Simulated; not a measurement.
# Hf4Si4Se4, PBE: a self-consistent calculation at fixed positions

Program: an electronic-structure code (development build), plane waves with its own PAW datasets. The cell is disordered. It was generated, and needn't be a real material.

## Input

Lengths are in Å, energies in eV and positions fractional. Keys for the starting density, mixing and convergence are left out.

```yaml
crystal:
  lattice:
    - [7.898786, 0.062022, 0.222962]
    - [0.071104, 5.227784, 0.201392]
    - [-0.639084, 1.05551, 5.988324]
  atoms:
    - { symbol: Hf, position: [0.093875, 0.828337, 0.92628] }
    - { symbol: Hf, position: [0.473898, 0.949071, 0.859091] }
    - { symbol: Hf, position: [0.843057, 0.144421, 0.169662] }
    - { symbol: Hf, position: [0.926917, 0.359445, 0.613331] }
    - { symbol: Si, position: [0.419763, 0.738765, 0.466886] }
    - { symbol: Si, position: [0.262849, 0.436182, 0.260272] }
    - { symbol: Si, position: [0.53147, 0.295317, 0.466189] }
    - { symbol: Si, position: [0.2691, 0.411498, 0.756032] }
    - { symbol: Se, position: [0.676426, 0.669543, 0.275209] }
    - { symbol: Se, position: [0.766101, 0.640374, 0.892077] }
    - { symbol: Se, position: [0.109436, 0.820083, 0.446379] }
    - { symbol: Se, position: [0.511667, 0.398798, 0.045137] }
kpoints:
  mp_grid: { grid: [3, 4, 3], shift: [0.5, 0.5, 0.5] }
magnetization:
  spin_polarized: false
scf:
  occupations: { method: fermi_dirac, width: 0.1412 }
  lower_state_search: "off"
hamiltonian:
  pseudopotentials: { kind: paw }
  xc: pbe
basis:
  ecutwfc: 420
```

## Result

- Free energy: -87301.9596 eV per cell, -7275.1633 eV per atom (its zero depends on the PAW datasets)
- Energy extrapolated to zero smearing: -87301.6916 eV per cell
- Valence electrons: 184
- k-points at the start of the run: 18
- Spin: not polarised

Electrons near each atom are the smooth valence density's integral over a sphere (radii in Å: Hf 1.40, Si 1.40, Se 1.40). The spheres may overlap, only waves up to 11 Å⁻¹ are summed, and the values aren't ionic charges.

| Atom | Electrons |
|---|---|
| Hf 1 | 23.83 |
| Hf 2 | 23.92 |
| Hf 3 | 23.81 |
| Hf 4 | 23.78 |
| Si 5 | 3.47 |
| Si 6 | 3.33 |
| Si 7 | 3.49 |
| Si 8 | 3.32 |
| Se 9 | 15.38 |
| Se 10 | 15.27 |
| Se 11 | 15.11 |
| Se 12 | 15.44 |

Long-wave Fourier components of the smooth valence density, as its integral over the cell times exp(-iG·r), in electrons:

| h k l | d, Å | Re | Im |
|---|---|---|---|
| 1 0 0 | 7.874 | 16.0 | 25.7 |
| 0 0 1 | 5.959 | 32.2 | 8.11 |
| 0 1 0 | 5.113 | 5.06 | 16.5 |
| 1 0 -1 | 4.951 | -41.4 | 5.12 |
| 1 0 1 | 4.575 | -4.19 | 8.19 |
| 1 1 0 | 4.367 | 21.2 | -20.0 |
| 0 1 1 | 4.362 | 7.55 | 14.7 |
| 1 -1 0 | 4.213 | -17.7 | -16.5 |
| 2 0 0 | 3.937 | 25.0 | 2.48 |
| 1 -1 -1 | 3.859 | -2.78 | 14.5 |
| 1 1 1 | 3.773 | 23.2 | -17.4 |
| 0 1 -1 | 3.530 | 25.3 | 9.16 |
| 2 0 -1 | 3.416 | 11.0 | -28.9 |
| 1 1 -1 | 3.316 | -5.73 | 44.6 |

This state isn't known to be the ground state.
